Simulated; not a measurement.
# BiPd3, LDA: a self-consistent calculation at fixed positions

Program: an electronic-structure code (development build), plane waves with its own PAW datasets. The cell is a known structure type with other elements put in, at an estimated volume. It was generated, and needn't be a real material.

## Input

Lengths are in Å, energies in eV and positions fractional. Keys for the starting density, mixing and convergence are left out.

```yaml
crystal:
  lattice:
    - [0.0, 4.23885462, 0.0]
    - [4.23885462, 0.0, 0.0]
    - [2.1194268, 2.1194268, -3.83245188]
  atoms:
    - { symbol: Bi, position: [0.0, 0.0, 0.0] }
    - { symbol: Pd, position: [0.75, 0.25, 0.5] }
    - { symbol: Pd, position: [0.25, 0.75, 0.5] }
    - { symbol: Pd, position: [0.5, 0.5, 0.0] }
kpoints:
  mp_grid: { grid: [5, 5, 5], shift: [0.0, 0.0, 0.0] }
magnetization:
  spin_polarized: false
scf:
  occupations: { method: fermi_dirac }
  lower_state_search: "off"
hamiltonian:
  pseudopotentials: { kind: paw }
  xc: lda
basis:
  ecutwfc: 420
```

## Result

- Free energy: -32620.5204 eV per cell, -8155.1301 eV per atom (its zero depends on the PAW datasets)
- Energy extrapolated to zero smearing: -32620.4851 eV per cell
- Valence electrons: 69
- k-points at the start of the run: 18
- Spin: not polarised

Electrons near each atom are the smooth valence density's integral over a sphere (radii in Å: Bi 1.40, Pd 1.40). The spheres may overlap, only waves up to 11 Å⁻¹ are summed, and the values aren't ionic charges.

| Atom | Electrons |
|---|---|
| Bi 1 | 12.94 |
| Pd 2 | 17.31 |
| Pd 3 | 17.31 |
| Pd 4 | 17.31 |

Long-wave Fourier components of the smooth valence density, as its integral over the cell times exp(-iG·r), in electrons:

| h k l | d, Å | Re | Im |
|---|---|---|---|
| 0 0 1 | 3.833 | -3.86 | 0.00 |
| 1 0 1 | 3.709 | -3.88 | 0.00 |
| 0 1 0 | 3.709 | -3.88 | 0.00 |
| 0 1 1 | 3.709 | -3.88 | 0.00 |
| 1 0 0 | 3.709 | -3.88 | 0.00 |
| 1 1 1 | 2.997 | -3.77 | 0.00 |
| 1 -1 0 | 2.997 | -3.77 | 0.00 |
| 1 1 0 | 2.361 | 33.4 | 0.00 |
| 1 1 2 | 2.361 | 33.4 | 0.00 |
| 1 -1 1 | 2.361 | 33.4 | 0.00 |
| 1 -1 -1 | 2.361 | 33.4 | 0.00 |
| 1 0 2 | 2.188 | -3.28 | 0.00 |
| 0 1 2 | 2.188 | -3.28 | 0.00 |
| 0 1 -1 | 2.188 | -3.28 | 0.00 |

This state isn't known to be the ground state.
